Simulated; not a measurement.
# Mg8Yb4, BLYP: a self-consistent calculation at fixed positions

Program: an electronic-structure code (development build), plane waves with its own PAW datasets. The cell is a crystal's, with a point defect. It was generated, and needn't be a real material.

## Input

Lengths are in Å, energies in eV and positions fractional. Keys for the starting density, mixing and convergence are left out.

```yaml
crystal:
  lattice:
    - [6.206442, -0.067986, 0.085403]
    - [-3.162098, 5.5485, 0.035505]
    - [0.138372, 0.146314, 9.825083]
  atoms:
    - { symbol: Mg, position: [0.87401, 0.590652, 0.274001] }
    - { symbol: Yb, position: [0.21204, 0.868372, 0.731387] }
    - { symbol: Mg, position: [0.402868, 0.146344, 0.2522] }
    - { symbol: Mg, position: [0.15498, 0.346664, 0.750533] }
    - { symbol: Mg, position: [0.883727, 0.165344, 0.246973] }
    - { symbol: Mg, position: [0.634985, 0.854258, 0.738434] }
    - { symbol: Yb, position: [0.360601, 0.723721, 0.079593] }
    - { symbol: Yb, position: [0.68435, 0.331116, 0.520518] }
    - { symbol: Mg, position: [0.361076, 0.671929, 0.453467] }
    - { symbol: Yb, position: [0.650132, 0.285939, 0.941639] }
    - { symbol: Mg, position: [0.042899, 0.962099, 0.018315] }
    - { symbol: Mg, position: [0.97018, 0.957051, 0.49675] }
kpoints:
  mp_grid: { grid: [4, 3, 2], shift: [0.5, 0.0, 0.5] }
magnetization:
  spin_polarized: false
scf:
  occupations: { method: fermi_dirac, width: 0.0836 }
  lower_state_search: "off"
hamiltonian:
  pseudopotentials: { kind: paw }
  xc: blyp
basis:
  ecutwfc: 420
```

## Result

- Free energy: -70686.0922 eV per cell, -5890.5077 eV per atom (its zero depends on the PAW datasets)
- Energy extrapolated to zero smearing: -70685.9263 eV per cell
- Valence electrons: 176
- k-points at the start of the run: 12
- Spin: not polarised

Electrons near each atom are the smooth valence density's integral over a sphere (radii in Å: Mg 1.40, Yb 1.40). The spheres may overlap, only waves up to 11 Å⁻¹ are summed, and the values aren't ionic charges.

| Atom | Electrons |
|---|---|
| Mg 1 | 9.02 |
| Yb 2 | 22.15 |
| Mg 3 | 8.98 |
| Mg 4 | 8.89 |
| Mg 5 | 8.95 |
| Mg 6 | 9.00 |
| Yb 7 | 22.03 |
| Yb 8 | 22.06 |
| Mg 9 | 8.80 |
| Yb 10 | 22.01 |
| Mg 11 | 8.94 |
| Mg 12 | 8.94 |

Long-wave Fourier components of the smooth valence density, as its integral over the cell times exp(-iG·r), in electrons:

| h k l | d, Å | Re | Im |
|---|---|---|---|
| 0 0 1 | 9.819 | 4.85 | 9.43 |
| 0 1 0 | 5.512 | 11.6 | -0.52 |
| 1 -1 0 | 5.458 | -37.7 | -22.8 |
| 1 0 0 | 5.356 | -13.0 | -1.36 |
| 0 0 2 | 4.910 | 7.69 | -9.00 |
| 0 1 1 | 4.868 | 2.89 | 16.5 |
| 1 -1 1 | 4.792 | 0.13 | 4.30 |
| 1 0 1 | 4.780 | -0.95 | -13.3 |
| 1 -1 -1 | 4.750 | -17.1 | 9.91 |
| 0 1 -1 | 4.747 | 8.46 | -4.12 |
| 1 0 -1 | 4.627 | -19.2 | -13.1 |
| 0 1 2 | 3.721 | 6.22 | -20.3 |
| 1 0 2 | 3.691 | -38.0 | 27.3 |
| 1 -1 2 | 3.669 | 7.57 | -4.11 |

This state isn't known to be the ground state.
